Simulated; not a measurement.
# Pd4Sr2O8, PBE +U: a self-consistent calculation at fixed positions

Program: an electronic-structure code (development build), plane waves with its own PAW datasets. The cell is a known structure type with other elements put in, at an estimated volume. It was generated, and needn't be a real material.

## Input

Lengths are in Å, energies in eV and positions fractional. Keys for the starting density, mixing and convergence are left out.

```yaml
crystal:
  lattice:
    - [0.0, 5.99000152, 0.0]
    - [5.99000152, 0.0, 0.0]
    - [2.99500126, 2.99500126, -4.92702631]
  atoms:
    - { symbol: Pd, position: [0.5, 0.5, 0.0], spin: 1.0 }
    - { symbol: Pd, position: [0.0, 0.5, 0.5], spin: 1.0 }
    - { symbol: Pd, position: [0.0, 0.5, 0.0], spin: 1.0 }
    - { symbol: Pd, position: [0.0, 0.0, 0.5], spin: 1.0 }
    - { symbol: Sr, position: [0.375, 0.125, 0.75], spin: 0.0 }
    - { symbol: Sr, position: [0.625, 0.875, 0.25], spin: 0.0 }
    - { symbol: O, position: [0.3464, 0.4608, 0.3534], spin: 0.0 }
    - { symbol: O, position: [0.9608, 0.3002, 0.8534], spin: 0.0 }
    - { symbol: O, position: [0.8002, 0.1858, 0.3534], spin: 0.0 }
    - { symbol: O, position: [0.6858, 0.8464, 0.8534], spin: 0.0 }
    - { symbol: O, position: [0.6536, 0.5392, 0.6466], spin: 0.0 }
    - { symbol: O, position: [0.0392, 0.6998, 0.1466], spin: 0.0 }
    - { symbol: O, position: [0.1998, 0.8142, 0.6466], spin: 0.0 }
    - { symbol: O, position: [0.3142, 0.1536, 0.1466], spin: 0.0 }
kpoints:
  mp_grid: { grid: [4, 4, 4], shift: [0.0, 0.0, 0.0] }
magnetization:
  spin_polarized: true
scf:
  occupations: { method: cold, width: 0.0479 }
  lower_state_search: "off"
hamiltonian:
  pseudopotentials: { kind: paw }
  xc: pbe
  hubbard:
    projectors: all-electron-ortho-atomic
    sites: [{ species: Pd, l: d, u_eff: 2.18 }]
basis:
  ecutwfc: 420
```

## Result

- Free energy: -39510.6547 eV per cell, -2822.1896 eV per atom (its zero depends on the PAW datasets)
- Energy extrapolated to zero smearing: -39510.6539 eV per cell
- Valence electrons: 140
- k-points at the start of the run: 36 (the crystal's symmetry wasn't imposed)
- Spin: collinear
- Total spin moment of the cell: about 4.0 μB

Electrons near each atom are the smooth valence density's integral over a sphere (radii in Å: Pd 1.40, Sr 1.40, O 0.95). The spheres may overlap, only waves up to 11 Å⁻¹ are summed, and the values aren't ionic charges. The spin moments are the program's own, from other spheres that don't overlap.

| Atom | Electrons | Spin moment, μB |
|---|---|---|
| Pd 1 | 18.03 | 0.41 |
| Pd 2 | 18.03 | 0.41 |
| Pd 3 | 18.03 | 0.41 |
| Pd 4 | 18.03 | 0.41 |
| Sr 5 | 8.12 | 0.01 |
| Sr 6 | 8.12 | 0.01 |
| O 7 | 5.71 | 0.21 |
| O 8 | 5.71 | 0.21 |
| O 9 | 5.71 | 0.21 |
| O 10 | 5.71 | 0.21 |
| O 11 | 5.71 | 0.21 |
| O 12 | 5.71 | 0.21 |
| O 13 | 5.71 | 0.21 |
| O 14 | 5.71 | 0.21 |

Long-wave Fourier components of the smooth valence density, as its integral over the cell times exp(-iG·r), in electrons:

| h k l | d, Å | Re | Im |
|---|---|---|---|
| 0 1 1 | 5.119 | -23.5 | 0.00 |
| 1 0 1 | 5.119 | -23.5 | 0.00 |
| 0 1 0 | 5.119 | -23.5 | 0.00 |
| 1 0 0 | 5.119 | 23.5 | 0.00 |
| 1 1 2 | 3.212 | 7.29 | 0.00 |
| 1 -1 1 | 3.212 | 7.29 | 0.00 |
| 1 -1 -1 | 3.212 | -7.29 | 0.00 |
| 1 1 0 | 3.212 | -7.29 | 0.00 |
| 0 2 1 | 2.995 | -10.3 | 0.00 |
| 2 0 1 | 2.995 | 10.3 | 0.00 |
| 0 1 2 | 2.880 | -17.1 | 0.00 |
| 1 0 2 | 2.880 | 17.1 | 0.00 |
| 0 1 -1 | 2.880 | -17.1 | 0.00 |
| 1 0 -1 | 2.880 | -17.1 | 0.00 |

This state isn't known to be the ground state.
